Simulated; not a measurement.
# Ho2Au6, a composed functional: a self-consistent calculation at fixed positions

Program: an electronic-structure code (development build), plane waves with its own PAW datasets. The cell is a known structure type with other elements put in, then strained and with its atoms displaced. It was generated, and needn't be a real material.

## Input

Lengths are in Å, energies in eV and positions fractional. Keys for the starting density, mixing and convergence are left out.

```yaml
crystal:
  lattice:
    - [6.357893, 0.038532, -0.078042]
    - [0.029913, 4.862864, -0.025076]
    - [-0.061828, -0.025591, 5.00506]
  atoms:
    - { symbol: Ho, position: [0.993809, 0.000722, 0.670989] }
    - { symbol: Ho, position: [0.530248, 0.450509, 0.404999] }
    - { symbol: Au, position: [0.060938, 0.489168, 0.329045] }
    - { symbol: Au, position: [0.498234, 0.955012, 0.654731] }
    - { symbol: Au, position: [0.251108, 0.015922, 0.166247] }
    - { symbol: Au, position: [0.784603, 0.017016, 0.211226] }
    - { symbol: Au, position: [0.7158, 0.447062, 0.863866] }
    - { symbol: Au, position: [0.298894, 0.528481, 0.816464] }
kpoints:
  mp_grid: { grid: [3, 4, 4], shift: [0.0, 0.0, 0.5] }
magnetization:
  spin_polarized: false
scf:
  occupations: { method: fermi_dirac }
  lower_state_search: "off"
hamiltonian:
  pseudopotentials: { kind: paw }
  xc:
    exchange: { pbe: { weight: 1.0, kappa: 0.9, mu: 0.2345 } }
    correlation: pbe
basis:
  ecutwfc: 420
```

## Result

- Free energy: -101737.7821 eV per cell, -12717.2228 eV per atom (its zero depends on the PAW datasets)
- Energy extrapolated to zero smearing: -101737.0682 eV per cell
- Valence electrons: 156
- k-points at the start of the run: 24
- Spin: not polarised

Electrons near each atom are the smooth valence density's integral over a sphere (radii in Å: Ho 1.40, Au 1.40). The spheres may overlap, only waves up to 11 Å⁻¹ are summed, and the values aren't ionic charges.

| Atom | Electrons |
|---|---|
| Ho 1 | 19.06 |
| Ho 2 | 19.31 |
| Au 3 | 17.88 |
| Au 4 | 18.02 |
| Au 5 | 17.89 |
| Au 6 | 17.95 |
| Au 7 | 18.01 |
| Au 8 | 18.04 |

Long-wave Fourier components of the smooth valence density, as its integral over the cell times exp(-iG·r), in electrons:

| h k l | d, Å | Re | Im |
|---|---|---|---|
| 1 0 0 | 6.356 | -6.10 | -2.27 |
| 0 0 1 | 5.004 | -10.8 | 2.04 |
| 0 1 0 | 4.862 | 1.17 | -7.65 |
| 1 0 -1 | 3.979 | 4.39 | 9.45 |
| 1 0 1 | 3.886 | 3.70 | -9.98 |
| 1 1 0 | 3.885 | 21.4 | 2.53 |
| 1 -1 0 | 3.840 | 6.30 | 2.98 |
| 0 1 -1 | 3.505 | 7.87 | 1.62 |
| 0 1 1 | 3.470 | -7.57 | -3.03 |
| 2 0 0 | 3.178 | 3.72 | -5.11 |
| 1 1 -1 | 3.103 | -4.84 | -19.5 |
| 1 -1 -1 | 3.056 | -1.43 | -8.55 |
| 1 -1 1 | 3.036 | -7.29 | -1.84 |
| 1 1 1 | 3.035 | 5.89 | 5.03 |

This state isn't known to be the ground state.
